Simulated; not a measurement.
# SrB6, PBE with spin-orbit coupling: a self-consistent calculation at fixed positions

Program: an electronic-structure code (development build), plane waves with its own PAW datasets. The cell is strained, with displaced atoms. It was generated, and needn't be a real material.

## Input

Lengths are in Å, energies in eV and positions fractional. Keys for the starting density, mixing and convergence are left out.

```yaml
crystal:
  lattice:
    - [4.03234, 0.139973, -0.021025]
    - [0.139973, 4.178502, -0.062963]
    - [-0.021025, -0.062963, 4.222033]
  atoms:
    - { symbol: Sr, position: [0.020056, 0.97412, 0.966032] }
    - { symbol: B, position: [0.490347, 0.483842, 0.265839] }
    - { symbol: B, position: [0.533022, 0.440801, 0.812909] }
    - { symbol: B, position: [0.180409, 0.459257, 0.502747] }
    - { symbol: B, position: [0.79725, 0.512364, 0.469886] }
    - { symbol: B, position: [0.502099, 0.205375, 0.452276] }
    - { symbol: B, position: [0.494172, 0.754212, 0.542534] }
kpoints:
  mp_grid: { grid: [5, 4, 4], shift: [0.0, 0.5, 0.5] }
magnetization:
  noncollinear: true
  spin_orbit: true
scf:
  occupations: { method: fermi_dirac }
hamiltonian:
  pseudopotentials: { kind: paw_fr }
  xc: pbe
basis:
  ecutwfc: 420
```

## Result

- Free energy: -4479.5348 eV per cell, -639.9335 eV per atom (its zero depends on the PAW datasets)
- Energy extrapolated to zero smearing: -4479.5327 eV per cell
- Valence electrons: 28
- k-points at the start of the run: 40
- Spin: spinor wavefunctions, with every site's spin moment under 0.01 μB

Electrons near each atom are the smooth valence density's integral over a sphere (radii in Å: Sr 1.40, B 1.15). The spheres may overlap, only waves up to 11 Å⁻¹ are summed, and the values aren't ionic charges.

| Atom | Electrons |
|---|---|
| Sr 1 | 8.10 |
| B 2 | 4.27 |
| B 3 | 3.19 |
| B 4 | 3.77 |
| B 5 | 4.02 |
| B 6 | 3.79 |
| B 7 | 3.67 |

Long-wave Fourier components of the smooth valence density, as its integral over the cell times exp(-iG·r), in electrons:

| h k l | d, Å | Re | Im |
|---|---|---|---|
| 0 0 1 | 4.221 | -1.30 | 0.77 |
| 0 1 0 | 4.170 | -1.15 | -0.21 |
| 1 0 0 | 4.025 | -0.45 | -0.44 |
| 0 1 -1 | 3.011 | 7.16 | -0.67 |
| 1 1 0 | 3.000 | 5.70 | 0.35 |
| 1 0 -1 | 2.926 | 5.59 | -1.61 |
| 0 1 1 | 2.924 | 5.74 | 2.07 |
| 1 0 1 | 2.900 | 5.66 | 0.67 |
| 1 -1 0 | 2.803 | 5.43 | -1.93 |
| 1 1 -1 | 2.478 | 4.74 | -0.33 |
| 1 1 1 | 2.414 | 5.22 | 1.07 |
| 1 -1 1 | 2.350 | 3.76 | -0.63 |
| 1 -1 -1 | 2.320 | 3.89 | -1.52 |
| 0 0 2 | 2.110 | 3.65 | 2.05 |

This state isn't known to be the ground state.
